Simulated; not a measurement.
# Ba2O6Ce2, PBE +U: a self-consistent calculation at fixed positions

Program: an electronic-structure code (development build), plane waves with its own PAW datasets. The cell matches entry 1521063 of the Crystallography Open Database, at 0.974 times its volume per atom.

## Input

Lengths are in Å, energies in eV and positions fractional. Keys for the starting density, mixing and convergence are left out.

```yaml
crystal:
  lattice:
    - [6.19691987, 0.0, 0.0]
    - [3.08815057, 5.37262663, 0.0]
    - [3.08815057, 1.78690049, 5.06676561]
  atoms:
    - { symbol: Ba, position: [0.25, 0.25, 0.25] }
    - { symbol: Ba, position: [0.75, 0.75, 0.75] }
    - { symbol: O, position: [0.79914, 0.70086, 0.25] }
    - { symbol: O, position: [0.25, 0.79914, 0.70086] }
    - { symbol: O, position: [0.70086, 0.25, 0.79914] }
    - { symbol: O, position: [0.20086, 0.29914, 0.75] }
    - { symbol: O, position: [0.75, 0.20086, 0.29914] }
    - { symbol: O, position: [0.29914, 0.75, 0.20086] }
    - { symbol: Ce, position: [0.0, 0.0, 0.0] }
    - { symbol: Ce, position: [0.5, 0.5, 0.5] }
kpoints:
  mp_grid: { grid: [4, 4, 4], shift: [0.0, 0.0, 0.0] }
magnetization:
  spin_polarized: true
scf:
  occupations: { method: fermi_dirac }
hamiltonian:
  pseudopotentials: { kind: paw }
  xc: pbe
  hubbard: { projectors: atomic, sites: [{ species: Ce, l: f, u_eff: 4.3 }] }
basis:
  ecutwfc: 420
```

## Result

- Free energy: -28466.8628 eV per cell, -2846.6863 eV per atom (its zero depends on the PAW datasets)
- Energy extrapolated to zero smearing: -28466.8628 eV per cell
- Valence electrons: 80
- k-points at the start of the run: 13
- Spin: collinear, with every site's spin moment under 0.01 μB

Electrons near each atom are the smooth valence density's integral over a sphere (radii in Å: Ba 1.40, O 0.95, Ce 1.40). The spheres may overlap, only waves up to 11 Å⁻¹ are summed, and the values aren't ionic charges.

| Atom | Electrons |
|---|---|
| Ba 1 | 7.35 |
| Ba 2 | 7.35 |
| O 3 | 5.69 |
| O 4 | 5.69 |
| O 5 | 5.69 |
| O 6 | 5.69 |
| O 7 | 5.69 |
| O 8 | 5.69 |
| Ce 9 | 9.63 |
| Ce 10 | 9.63 |

Long-wave Fourier components of the smooth valence density, as its integral over the cell times exp(-iG·r), in electrons:

| h k l | d, Å | Re | Im |
|---|---|---|---|
| 0 1 1 | 4.386 | 12.9 | 0.00 |
| 1 0 1 | 4.386 | 12.9 | 0.00 |
| 1 1 0 | 4.386 | 12.9 | 0.00 |
| 0 1 -1 | 3.104 | 6.66 | 0.00 |
| 1 0 -1 | 3.104 | 6.66 | 0.00 |
| 1 -1 0 | 3.104 | 6.66 | 0.00 |
| 1 2 1 | 3.099 | 8.38 | 0.00 |
| 1 1 2 | 3.099 | 8.38 | 0.00 |
| 2 1 1 | 3.099 | 8.38 | 0.00 |
| 0 1 2 | 2.645 | 9.90 | 0.00 |
| 0 2 1 | 2.645 | -9.90 | 0.00 |
| 1 0 2 | 2.645 | -9.90 | 0.00 |
| 1 2 0 | 2.645 | 9.90 | 0.00 |
| 2 0 1 | 2.645 | 9.90 | 0.00 |

This state isn't known to be the ground state. An open f shell has many self-consistent states, and a run often ends in a higher one.
